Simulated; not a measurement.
# Rh6P2, a composed functional: a self-consistent calculation at fixed positions

Program: an electronic-structure code (development build), plane waves with its own PAW datasets. The cell is disordered. It was generated, and needn't be a real material.

## Input

Lengths are in Å, energies in eV and positions fractional. Keys for the starting density, mixing and convergence are left out.

```yaml
crystal:
  lattice:
    - [4.778247, -0.461225, -0.545501]
    - [0.771331, 5.007007, -0.249087]
    - [0.651193, 0.772926, 4.685618]
  atoms:
    - { symbol: Rh, position: [0.084265, 0.574336, 0.258435] }
    - { symbol: Rh, position: [0.831643, 0.950659, 0.931033] }
    - { symbol: Rh, position: [0.47784, 0.292834, 0.628168] }
    - { symbol: Rh, position: [0.984433, 0.427667, 0.777834] }
    - { symbol: Rh, position: [0.922027, 0.10366, 0.409202] }
    - { symbol: Rh, position: [0.589064, 0.492362, 0.122218] }
    - { symbol: P, position: [0.521508, 0.749455, 0.658731] }
    - { symbol: P, position: [0.378177, 0.067126, 0.077168] }
kpoints:
  mp_grid: { grid: [4, 4, 4], shift: [0.5, 0.5, 0.5] }
magnetization:
  spin_polarized: false
scf:
  occupations: { method: gaussian, width: 0.0666 }
  lower_state_search: "off"
hamiltonian:
  pseudopotentials: { kind: paw }
  xc: { exchange: r2scan, correlation: pbe }
basis:
  ecutwfc: 500
```

## Result

- Free energy: -40005.2643 eV per cell, -5000.6580 eV per atom (its zero depends on the PAW datasets)
- Energy extrapolated to zero smearing: -40005.2544 eV per cell
- Valence electrons: 112
- k-points at the start of the run: 32
- Spin: not polarised

Electrons near each atom are the smooth valence density's integral over a sphere (radii in Å: Rh 1.40, P 1.39). The spheres may overlap, only waves up to 11 Å⁻¹ are summed, and the values aren't ionic charges.

| Atom | Electrons |
|---|---|
| Rh 1 | 16.43 |
| Rh 2 | 16.64 |
| Rh 3 | 16.62 |
| Rh 4 | 16.48 |
| Rh 5 | 16.37 |
| Rh 6 | 16.58 |
| P 7 | 4.69 |
| P 8 | 4.68 |

Long-wave Fourier components of the smooth valence density, as the integral over the cell of the density times exp(-iG·r), in electrons:

| h k l | d, Å | Re | Im |
|---|---|---|---|
| 0 1 0 | 5.019 | -15.5 | -16.5 |
| 1 0 0 | 4.822 | 13.9 | 16.8 |
| 0 0 1 | 4.752 | 4.08 | -0.27 |
| 0 1 1 | 3.702 | 7.36 | 19.0 |
| 1 1 0 | 3.588 | 7.15 | 16.7 |
| 1 0 1 | 3.385 | -5.13 | 4.93 |
| 1 0 -1 | 3.384 | 2.41 | 13.6 |
| 1 -1 0 | 3.376 | 4.53 | 6.15 |
| 0 1 -1 | 3.244 | -13.8 | 8.60 |
| 1 1 1 | 3.003 | -4.74 | -14.0 |
| 1 -1 -1 | 2.874 | 4.70 | 0.12 |
| 1 1 -1 | 2.742 | -2.31 | 10.8 |
| 1 -1 1 | 2.644 | 4.73 | -1.20 |
| 0 2 0 | 2.509 | 21.5 | 1.13 |

This state isn't known to be the ground state.
